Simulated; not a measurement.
# P4Os2, a composed functional: a self-consistent calculation at fixed positions

Program: an electronic-structure code (development build), plane waves with its own PAW datasets. The cell is a crystal's, with a point defect. It was generated, and needn't be a real material. It carries a charge of +1 e.

## Input

Lengths are in Å, energies in eV and positions fractional. Keys for the starting density, mixing and convergence are left out.

```yaml
crystal:
  lattice:
    - [5.080201, -0.055544, -0.018229]
    - [-0.064266, 5.880704, -0.048993]
    - [-0.010428, -0.024224, 2.922827]
  atoms:
    - { symbol: P, position: [0.014338, 0.016256, 0.054761] }
    - { symbol: Os, position: [0.532699, 0.502827, 0.524151] }
    - { symbol: P, position: [0.1672, 0.376353, 0.03859] }
    - { symbol: P, position: [0.849097, 0.60081, 0.961443] }
    - { symbol: P, position: [0.659014, 0.109931, 0.473343] }
    - { symbol: Os, position: [0.347666, 0.888568, 0.455177] }
kpoints:
  mp_grid: { grid: [4, 3, 6], shift: [0.0, 0.5, 0.0] }
magnetization:
  spin_polarized: false
scf:
  occupations: { method: methfessel_paxton, width: 0.0119 }
  lower_state_search: "off"
hamiltonian:
  pseudopotentials: { kind: paw }
  xc:
    exchange: { pbe: { weight: 1.0, kappa: 0.515, mu: 0.213 } }
    correlation: pbe
total_charge: 1
basis:
  ecutwfc: 420
```

## Result

- Free energy: -25742.7715 eV per cell, -4290.4619 eV per atom (its zero depends on the PAW datasets)
- Energy extrapolated to zero smearing: -25742.7715 eV per cell
- Valence electrons: 51
- k-points at the start of the run: 38
- Spin: not polarised

Electrons near each atom are the smooth valence density's integral over a sphere (radii in Å: P 1.39, Os 1.40). The spheres may overlap, only waves up to 11 Å⁻¹ are summed, and the values aren't ionic charges.

| Atom | Electrons |
|---|---|
| P 1 | 5.13 |
| Os 2 | 15.29 |
| P 3 | 4.85 |
| P 4 | 5.23 |
| P 5 | 5.31 |
| Os 6 | 15.27 |

Long-wave Fourier components of the smooth valence density, as the integral over the cell of the density times exp(-iG·r), in electrons:

| h k l | d, Å | Re | Im |
|---|---|---|---|
| 0 1 0 | 5.879 | -2.20 | 5.82 |
| 1 0 0 | 5.079 | -14.9 | -5.49 |
| 1 -1 0 | 3.886 | 0.95 | -4.27 |
| 1 1 0 | 3.802 | 9.57 | -11.6 |
| 0 2 0 | 2.939 | 13.0 | 6.54 |
| 0 0 1 | 2.922 | -14.1 | -1.95 |
| 0 1 -1 | 2.635 | -0.48 | -0.86 |
| 0 1 1 | 2.600 | 1.14 | -7.79 |
| 1 -2 0 | 2.569 | -15.8 | 4.49 |
| 1 0 -1 | 2.541 | 16.6 | 3.38 |
| 2 0 0 | 2.540 | 4.04 | 2.94 |
| 1 0 1 | 2.525 | 11.9 | 3.02 |
| 1 2 0 | 2.520 | 1.77 | -2.86 |
| 2 -1 0 | 2.350 | -1.19 | 7.71 |

This state isn't known to be the ground state.
